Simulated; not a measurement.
# Re, r2SCAN: a self-consistent calculation at fixed positions

Program: an electronic-structure code (development build), plane waves with its own PAW datasets. The system is an isolated atom, molecule or cluster in a periodic box.

## Input

Lengths are in Å, energies in eV and positions fractional. Keys for the starting density, mixing and convergence are left out.

```yaml
crystal:
  lattice:
    - [10.485163, 0.0, 0.0]
    - [0.0, 10.821144, 0.0]
    - [0.0, 0.0, 10.9708]
  atoms:
    - { symbol: Re, position: [0.5, 0.5, 0.5], spin: 5.0 }
kpoints:
  mp_grid: { grid: [1, 1, 1], shift: [0.0, 0.0, 0.0] }
magnetization:
  spin_polarized: true
scf:
  occupations: { method: gaussian, width: 0.1202 }
hamiltonian:
  pseudopotentials: { kind: paw }
  xc: r2scan
basis:
  ecutwfc: 500
```

## Result

- Free energy: -10873.2731 eV per cell, -10873.2731 eV per atom (its zero depends on the PAW datasets)
- Energy extrapolated to zero smearing: -10873.2731 eV per cell
- Valence electrons: 15
- k-points at the start of the run: 1
- Spin: collinear
- Total spin moment of the cell: about 5.0 μB

Electrons near each atom are the smooth valence density's integral over a sphere (radii in Å: Re 1.40). The spheres may overlap, only waves up to 11 Å⁻¹ are summed, and the values aren't ionic charges. The spin moments are the program's own, from other spheres that don't overlap.

| Atom | Electrons | Spin moment, μB |
|---|---|---|
| Re 1 | 12.92 | 5.00 |

Long-wave Fourier components of the smooth valence density, as its integral over the cell times exp(-iG·r), in electrons:

| h k l | d, Å | Re | Im |
|---|---|---|---|
| 0 0 1 | 10.971 | -14.2 | 0.00 |
| 0 1 0 | 10.821 | -14.2 | 0.00 |
| 1 0 0 | 10.485 | -14.1 | 0.00 |
| 0 1 1 | 7.704 | 13.4 | 0.00 |
| 0 1 -1 | 7.704 | 13.4 | 0.00 |
| 1 0 1 | 7.580 | 13.4 | 0.00 |
| 1 0 -1 | 7.580 | 13.4 | 0.00 |
| 1 1 0 | 7.530 | 13.4 | 0.00 |
| 1 -1 0 | 7.530 | 13.4 | 0.00 |
| 1 1 1 | 6.208 | -12.7 | 0.00 |
| 1 1 -1 | 6.208 | -12.7 | 0.00 |
| 1 -1 1 | 6.208 | -12.7 | 0.00 |
| 1 -1 -1 | 6.208 | -12.7 | 0.00 |
| 0 0 2 | 5.485 | 12.2 | 0.00 |

This state isn't known to be the ground state.
